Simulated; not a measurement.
# NaBiF3, a composed functional: a self-consistent calculation at fixed positions

Program: an electronic-structure code (development build), plane waves with its own PAW datasets. The cell is a known structure type with other elements put in, then strained and with its atoms displaced. It was generated, and needn't be a real material.

## Input

Lengths are in Å, energies in eV and positions fractional. Keys for the starting density, mixing and convergence are left out.

```yaml
crystal:
  lattice:
    - [4.007368, 0.007573, -0.066847]
    - [0.007573, 3.975765, 0.022557]
    - [-0.066847, 0.022557, 3.934747]
  atoms:
    - { symbol: Na, position: [0.497154, 0.484716, 0.494701] }
    - { symbol: Bi, position: [0.985509, 0.056333, 0.042402] }
    - { symbol: F, position: [0.543241, 0.978601, 0.015304] }
    - { symbol: F, position: [0.977666, 0.521875, 0.971591] }
    - { symbol: F, position: [0.016704, 0.011241, 0.538924] }
kpoints:
  mp_grid: { grid: [5, 5, 5], shift: [0.0, 0.5, 0.0] }
magnetization:
  spin_polarized: false
scf:
  occupations: { method: fermi_dirac }
  lower_state_search: "off"
hamiltonian:
  pseudopotentials: { kind: paw }
  xc:
    exchange: { pbe: { weight: 1.0, kappa: 1.294, mu: 0.1243 } }
    correlation: { pbe: { weight: 1.0, beta: 0.0537 } }
basis:
  ecutwfc: 420
```

## Result

- Free energy: -16112.2718 eV per cell, -3222.4544 eV per atom (its zero depends on the PAW datasets)
- Energy extrapolated to zero smearing: -16112.2436 eV per cell
- Valence electrons: 45
- k-points at the start of the run: 63
- Spin: not polarised

Electrons near each atom are the smooth valence density's integral over a sphere (radii in Å: Na 1.40, Bi 1.40, F 0.96). The spheres may overlap, only waves up to 11 Å⁻¹ are summed, and the values aren't ionic charges.

| Atom | Electrons |
|---|---|
| Na 1 | 8.38 |
| Bi 2 | 14.10 |
| F 3 | 6.92 |
| F 4 | 6.90 |
| F 5 | 6.90 |

Long-wave Fourier components of the smooth valence density, as its integral over the cell times exp(-iG·r), in electrons:

| h k l | d, Å | Re | Im |
|---|---|---|---|
| 1 0 0 | 4.006 | 8.86 | 2.55 |
| 0 1 0 | 3.975 | 8.11 | -2.96 |
| 0 0 1 | 3.933 | 8.38 | -0.95 |
| 1 0 -1 | 2.855 | 8.36 | 2.44 |
| 1 1 0 | 2.828 | 8.27 | -1.46 |
| 1 -1 0 | 2.816 | 8.50 | 3.03 |
| 0 1 1 | 2.812 | 7.38 | -1.83 |
| 0 1 -1 | 2.780 | 8.67 | 1.71 |
| 1 0 1 | 2.760 | 8.66 | 4.26 |
| 1 -1 -1 | 2.325 | -14.9 | 4.38 |
| 1 1 -1 | 2.313 | -13.8 | 0.20 |
| 1 1 1 | 2.279 | -13.9 | -1.63 |
| 1 -1 1 | 2.256 | -12.6 | 2.59 |
| 2 0 0 | 2.003 | 21.0 | -0.89 |

This state isn't known to be the ground state.
